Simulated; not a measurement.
# TiS2Li, PBE +U with spin-orbit coupling: a self-consistent calculation at fixed positions

Program: an electronic-structure code (development build), plane waves with its own PAW datasets. The cell is strained, with displaced atoms. It was generated, and needn't be a real material.

## Input

Lengths are in Å, energies in eV and positions fractional. Keys for the starting density, mixing and convergence are left out.

```yaml
crystal:
  lattice:
    - [1.774556, 3.026677, -0.003817]
    - [-1.766104, 3.021797, -0.001624]
    - [-0.003923, -0.00562, 6.285017]
  atoms:
    - { symbol: Ti, position: [0.013198, 0.960209, 0.995187], spin: 1, spin_axis: [0.50578, 0.86266, -0.00109] }
    - { symbol: S, position: [0.288931, 0.380475, 0.225322] }
    - { symbol: S, position: [0.609106, 0.689171, 0.764328] }
    - { symbol: Li, position: [0.010766, 0.982773, 0.507829] }
kpoints:
  mp_grid: { grid: [6, 6, 3], shift: [0.5, 0.5, 0.0] }
magnetization:
  noncollinear: true
  spin_orbit: true
scf:
  occupations: { method: fermi_dirac }
hamiltonian:
  pseudopotentials: { kind: paw_fr }
  xc: pbe
  hubbard:
    projectors: all-electron-ortho-atomic
    sites: [{ species: Ti, l: d, u_eff: 5.13 }]
basis:
  ecutwfc: 420
```

## Result

- Free energy: -4510.2353 eV per cell, -1127.5588 eV per atom (its zero depends on the PAW datasets)
- Energy extrapolated to zero smearing: -4510.2353 eV per cell
- Valence electrons: 27
- k-points at the start of the run: 108
- Spin: spinor wavefunctions
- Total spin moment of the cell: about (-0.2, 0.6, -0.7) μB

Electrons near each atom are the smooth valence density's integral over a sphere (radii in Å: Ti 1.40, S 1.32, Li 1.40). The spheres may overlap, only waves up to 11 Å⁻¹ are summed, and the values aren't ionic charges. The spin moments are the program's own, under a smooth weight round each atom that overlaps its neighbours', so an atom can show some of a neighbour's spin and they needn't add up to the total.

| Atom | Electrons | Spin moment (x, y, z), μB |
|---|---|---|
| Ti 1 | 10.94 | -0.19, 0.48, -0.56 |
| S 2 | 5.52 | 0.00, 0.00, 0.00 |
| S 3 | 5.53 | 0.00, 0.01, -0.01 |
| Li 4 | 2.70 | 0.00, 0.00, 0.00 |

Eigenvalues of the Hubbard occupation matrices (spin and orbital together):

- Ti 1 3d: 0.06 0.08 0.09 0.09 0.11 0.23 0.26 0.27 0.33 0.98

Long-wave Fourier components of the smooth valence density, as its integral over the cell times exp(-iG·r), in electrons:

| h k l | d, Å | Re | Im |
|---|---|---|---|
| 0 0 1 | 6.285 | 9.05 | 0.48 |
| 0 0 2 | 3.143 | 3.64 | -0.12 |
| 1 0 0 | 3.059 | 6.35 | -1.71 |
| 0 1 0 | 3.052 | 5.90 | 2.76 |
| 1 1 0 | 3.024 | 6.86 | 1.06 |
| 1 0 -1 | 2.753 | 8.32 | 0.28 |
| 1 0 1 | 2.749 | 1.15 | -1.62 |
| 0 1 1 | 2.745 | 0.76 | 2.57 |
| 0 1 -1 | 2.745 | 8.17 | 0.33 |
| 1 1 -1 | 2.727 | 0.52 | 0.46 |
| 1 1 1 | 2.723 | 8.56 | 1.84 |
| 1 0 -2 | 2.194 | 8.59 | -0.24 |
| 1 0 2 | 2.190 | 7.54 | -0.16 |
| 0 1 2 | 2.189 | 7.41 | 1.58 |

This state isn't known to be the ground state.
